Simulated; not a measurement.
# BaTiO3, a composed functional: a self-consistent calculation at fixed positions

Program: an electronic-structure code (development build), plane waves with its own PAW datasets. The cell matches entry 9014074 of the Crystallography Open Database, at 1.036 times its volume per atom.

## Input

Lengths are in Å, energies in eV and positions fractional. Keys for the starting density, mixing and convergence are left out.

```yaml
crystal:
  lattice:
    - [4.05180123, 0.0, 0.0]
    - [0.01025017, 4.05179111, 0.0]
    - [0.01025017, 0.01022993, 4.05177087]
  atoms:
    - { symbol: Ba, position: [0.0, 0.0, 0.0] }
    - { symbol: Ti, position: [0.487, 0.487, 0.487], spin: 1.0 }
    - { symbol: O, position: [0.5092, 0.5092, 0.0189] }
    - { symbol: O, position: [0.0189, 0.5092, 0.5092] }
    - { symbol: O, position: [0.5092, 0.0189, 0.5092] }
kpoints:
  mp_grid: { grid: [3, 3, 3], shift: [0, 0, 0] }
magnetization:
  spin_polarized: true
scf:
  occupations: { method: fermi_dirac }
hamiltonian:
  pseudopotentials: { kind: paw }
  xc:
    exchange: pbe
    correlation: pbe
    exx: { coeff: 0.161, omega: 0.334 }
basis:
  ecutwfc: 420
```

## Result

The hybrid ran on the mesh above. Its free energy and density were then corrected to a 5×5×5 mesh, by adding the change that a PBE run showed between the two meshes.

- Free energy: -10161.9465 eV per cell, -2032.3893 eV per atom (its zero depends on the PAW datasets)
- Valence electrons: 40
- k-points at the start of the run: 6
- Spin: collinear, with every site's spin moment under 0.01 μB

Electrons near each atom are the smooth valence density's integral over a sphere (radii in Å: Ba 1.40, Ti 1.40, O 0.95). The spheres may overlap, only waves up to 11 Å⁻¹ are summed, and the values aren't ionic charges.

| Atom | Electrons |
|---|---|
| Ba 1 | 7.41 |
| Ti 2 | 11.67 |
| O 3 | 5.72 |
| O 4 | 5.72 |
| O 5 | 5.72 |

Long-wave Fourier components of the smooth valence density, as its integral over the cell times exp(-iG·r), in electrons:

| h k l | d, Å | Re | Im |
|---|---|---|---|
| 0 0 1 | 4.052 | -8.51 | -0.74 |
| 0 1 0 | 4.052 | -8.51 | -0.74 |
| 1 0 0 | 4.052 | -8.51 | -0.74 |
| 0 1 1 | 2.869 | 5.61 | 2.21 |
| 1 0 1 | 2.869 | 5.61 | 2.21 |
| 1 1 0 | 2.869 | 5.61 | 2.21 |
| 0 1 -1 | 2.861 | 5.58 | 0.00 |
| 1 0 -1 | 2.861 | 5.58 | 0.00 |
| 1 -1 0 | 2.861 | 5.58 | 0.00 |
| 1 1 1 | 2.345 | 7.13 | -4.04 |
| 1 1 -1 | 2.337 | 7.19 | -1.35 |
| 1 -1 1 | 2.337 | 7.19 | -1.35 |
| 1 -1 -1 | 2.337 | 7.19 | 1.35 |
| 0 0 2 | 2.026 | 14.9 | -0.69 |

This state isn't known to be the ground state.
